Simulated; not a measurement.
# Pt4Al4Ca4, a composed functional: a self-consistent calculation at fixed positions

Program: an electronic-structure code (development build), plane waves with its own PAW datasets. The cell is strained, with displaced atoms. It was generated, and needn't be a real material.

## Input

Lengths are in Å, energies in eV and positions fractional. Keys for the starting density, mixing and convergence are left out.

```yaml
crystal:
  lattice:
    - [7.12696, -0.006494, -0.000616]
    - [-0.003888, 4.261417, -0.00172]
    - [-0.000668, -0.003112, 7.69465]
  atoms:
    - { symbol: Pt, position: [0.773504, 0.255605, 0.373519] }
    - { symbol: Pt, position: [0.696688, 0.719447, 0.876306] }
    - { symbol: Pt, position: [0.305279, 0.273209, 0.128579] }
    - { symbol: Pt, position: [0.22248, 0.729515, 0.57996] }
    - { symbol: Al, position: [0.136715, 0.274447, 0.43664] }
    - { symbol: Al, position: [0.358254, 0.699543, 0.935741] }
    - { symbol: Al, position: [0.630636, 0.211608, 0.069293] }
    - { symbol: Al, position: [0.854492, 0.777235, 0.551379] }
    - { symbol: Ca, position: [0.470682, 0.775174, 0.349785] }
    - { symbol: Ca, position: [0.059522, 0.248425, 0.837183] }
    - { symbol: Ca, position: [0.963654, 0.779033, 0.17011] }
    - { symbol: Ca, position: [0.491287, 0.256954, 0.670943] }
kpoints:
  mp_grid: { grid: [3, 4, 3], shift: [0.5, 0.5, 0.0] }
magnetization:
  spin_polarized: false
scf:
  occupations: { method: methfessel_paxton, width: 0.0733 }
  lower_state_search: "off"
hamiltonian:
  pseudopotentials: { kind: paw }
  xc:
    exchange: { pbe: { weight: 1.0, kappa: 0.888, mu: 0.2213 } }
    correlation: pbe
basis:
  ecutwfc: 420
```

## Result

- Free energy: -59548.8764 eV per cell, -4962.4064 eV per atom (its zero depends on the PAW datasets)
- Energy extrapolated to zero smearing: -59548.8767 eV per cell
- Valence electrons: 124
- k-points at the start of the run: 18
- Spin: not polarised

Electrons near each atom are the smooth valence density's integral over a sphere (radii in Å: Pt 1.40, Al 1.40, Ca 1.40). The spheres may overlap, only waves up to 11 Å⁻¹ are summed, and the values aren't ionic charges.

| Atom | Electrons |
|---|---|
| Pt 1 | 17.12 |
| Pt 2 | 17.07 |
| Pt 3 | 17.19 |
| Pt 4 | 17.24 |
| Al 5 | 2.46 |
| Al 6 | 2.37 |
| Al 7 | 2.37 |
| Al 8 | 2.17 |
| Ca 9 | 8.76 |
| Ca 10 | 8.55 |
| Ca 11 | 8.56 |
| Ca 12 | 8.63 |

Long-wave Fourier components of the smooth valence density, as its integral over the cell times exp(-iG·r), in electrons:

| h k l | d, Å | Re | Im |
|---|---|---|---|
| 0 0 1 | 7.695 | -3.54 | -4.07 |
| 1 0 0 | 7.127 | -6.57 | -3.20 |
| 1 0 -1 | 5.229 | -0.26 | 4.45 |
| 1 0 1 | 5.228 | 1.55 | 1.93 |
| 0 1 0 | 4.261 | -4.92 | -0.42 |
| 0 0 2 | 3.847 | -3.01 | 3.26 |
| 0 1 -1 | 3.729 | 11.3 | 0.09 |
| 0 1 1 | 3.727 | -13.8 | -6.09 |
| 1 -1 0 | 3.660 | 3.30 | 0.60 |
| 1 1 0 | 3.655 | -0.09 | 2.25 |
| 2 0 0 | 3.563 | -21.2 | 1.09 |
| 1 0 -2 | 3.386 | 39.7 | -4.86 |
| 1 0 2 | 3.385 | -38.4 | -5.42 |
| 1 -1 1 | 3.306 | 34.8 | 3.53 |

This state isn't known to be the ground state.
